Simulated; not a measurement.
# S2CrCo, a composed functional: a self-consistent calculation at fixed positions

Program: an electronic-structure code (development build), plane waves with its own PAW datasets. The cell is a known structure type with other elements put in, at an estimated volume. It was generated, and needn't be a real material.

## Input

Lengths are in Å, energies in eV and positions fractional. Keys for the starting density, mixing and convergence are left out.

```yaml
crystal:
  lattice:
    - [1.73276007, 3.00122869, 0.0]
    - [-1.73276007, 3.00122869, 0.0]
    - [-1.73276007, 1.00040656, 6.24230488]
  atoms:
    - { symbol: S, position: [0.26, 0.48, 0.78] }
    - { symbol: Cr, position: [0.86, 0.28, 0.58], spin: 3.0 }
    - { symbol: S, position: [0.13, 0.74, 0.39] }
    - { symbol: Co, position: [0.0, 0.0, 0.0], spin: -3.0 }
kpoints:
  mp_grid: { grid: [4, 4, 2], shift: [0, 0, 0] }
magnetization:
  spin_polarized: true
scf:
  occupations: { method: fermi_dirac }
hamiltonian:
  pseudopotentials: { kind: paw }
  xc: { preset: r2scan0, exx: 0.184 }
basis:
  ecutwfc: 500
```

## Result

The hybrid ran on the mesh above. Its free energy and density were then corrected to a 6×6×3 mesh, by adding the change that an r2SCAN run showed between the two meshes.

- Free energy: -10323.6180 eV per cell, -2580.9045 eV per atom (its zero depends on the PAW datasets)
- Valence electrons: 43
- k-points at the start of the run: 14
- Spin: collinear
- Total spin moment of the cell: about 1.0 μB

Electrons near each atom are the smooth valence density's integral over a sphere (radii in Å: S 1.32, Cr 1.40, Co 1.39). The spheres may overlap, only waves up to 11 Å⁻¹ are summed, and the values aren't ionic charges. The spin moments are the program's own, from other spheres that don't overlap.

| Atom | Electrons | Spin moment, μB |
|---|---|---|
| S 1 | 5.74 | -0.08 |
| Cr 2 | 13.77 | 2.82 |
| S 3 | 5.62 | -0.15 |
| Co 4 | 16.35 | -1.88 |

Long-wave Fourier components of the smooth valence density, as its integral over the cell times exp(-iG·r), in electrons:

| h k l | d, Å | Re | Im |
|---|---|---|---|
| 0 0 1 | 6.242 | 1.82 | 7.71 |
| 0 0 2 | 3.121 | 15.9 | -4.22 |
| 0 1 1 | 2.963 | 20.1 | 2.70 |
| 1 0 0 | 2.963 | 20.1 | 2.69 |
| 1 1 0 | 2.963 | 20.1 | -2.69 |
| 0 1 0 | 2.858 | 8.06 | -6.86 |
| 1 0 -1 | 2.858 | 8.05 | -6.86 |
| 1 1 1 | 2.858 | 8.05 | 6.86 |
| 0 1 2 | 2.527 | 3.69 | -3.25 |
| 1 0 1 | 2.527 | 3.69 | -3.26 |
| 1 1 -1 | 2.527 | 3.69 | 3.26 |
| 0 1 -1 | 2.342 | 7.23 | 7.58 |
| 1 0 -2 | 2.342 | 7.22 | 7.58 |
| 1 1 2 | 2.342 | 7.22 | -7.58 |

This state isn't known to be the ground state. A hybrid can settle in a wrong state on a partly filled d or f shell, so these values are doubtful.
